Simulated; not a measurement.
# Mo2O6CuW, a composed functional: a self-consistent calculation at fixed positions

Program: an electronic-structure code (development build), plane waves with its own PAW datasets. The cell is a known structure type with other elements put in, at an estimated volume. It was generated, and needn't be a real material.

## Input

Lengths are in Å, energies in eV and positions fractional. Keys for the starting density, mixing and convergence are left out.

```yaml
crystal:
  lattice:
    - [0.0, 3.64938603, 3.64938603]
    - [3.64938603, 0.0, 3.64938603]
    - [3.64938603, 3.64938603, 0.0]
  atoms:
    - { symbol: Mo, position: [0.25, 0.25, 0.25] }
    - { symbol: Mo, position: [0.75, 0.75, 0.75] }
    - { symbol: O, position: [0.75, 0.25, 0.25] }
    - { symbol: O, position: [0.25, 0.75, 0.25] }
    - { symbol: O, position: [0.25, 0.75, 0.75] }
    - { symbol: O, position: [0.75, 0.25, 0.75] }
    - { symbol: O, position: [0.25, 0.25, 0.75] }
    - { symbol: O, position: [0.75, 0.75, 0.25] }
    - { symbol: Cu, position: [0.0, 0.0, 0.0] }
    - { symbol: W, position: [0.5, 0.5, 0.5] }
kpoints:
  mp_grid: { grid: [4, 4, 4], shift: [0.0, 0.0, 0.0] }
magnetization:
  spin_polarized: false
scf:
  occupations: { method: fermi_dirac }
  lower_state_search: "off"
hamiltonian:
  pseudopotentials: { kind: paw }
  xc: { exchange: { pbe: 0.12, rpbe: 0.88 }, correlation: pbe }
basis:
  ecutwfc: 420
```

## Result

- Free energy: -30348.9264 eV per cell, -3034.8926 eV per atom (its zero depends on the PAW datasets)
- Energy extrapolated to zero smearing: -30348.7096 eV per cell
- Valence electrons: 97
- k-points at the start of the run: 8
- Spin: not polarised

Electrons near each atom are the smooth valence density's integral over a sphere (radii in Å: Mo 1.40, O 0.95, Cu 1.40, W 1.40). The spheres may overlap, only waves up to 11 Å⁻¹ are summed, and the values aren't ionic charges.

| Atom | Electrons |
|---|---|
| Mo 1 | 12.27 |
| Mo 2 | 12.27 |
| O 3 | 5.86 |
| O 4 | 5.86 |
| O 5 | 5.86 |
| O 6 | 5.86 |
| O 7 | 5.86 |
| O 8 | 5.86 |
| Cu 9 | 21.04 |
| W 10 | 14.87 |

Long-wave Fourier components of the smooth valence density, as its integral over the cell times exp(-iG·r), in electrons:

| h k l | d, Å | Re | Im |
|---|---|---|---|
| 0 1 0 | 4.214 | 6.64 | 0.00 |
| 1 0 0 | 4.214 | 6.64 | 0.00 |
| 0 0 1 | 4.214 | 6.64 | 0.00 |
| 1 1 1 | 4.214 | 6.64 | 0.00 |
| 0 1 1 | 3.649 | 15.9 | 0.00 |
| 1 0 1 | 3.649 | 15.9 | 0.00 |
| 1 1 0 | 3.649 | 15.9 | 0.00 |
| 0 1 -1 | 2.580 | 24.5 | 0.00 |
| 1 0 -1 | 2.580 | 24.5 | 0.00 |
| 1 2 1 | 2.580 | 24.5 | 0.00 |
| 1 -1 0 | 2.580 | 24.5 | 0.00 |
| 2 1 1 | 2.580 | 24.5 | 0.00 |
| 1 1 2 | 2.580 | 24.5 | 0.00 |
| 0 2 1 | 2.201 | 7.53 | 0.00 |

This state isn't known to be the ground state.
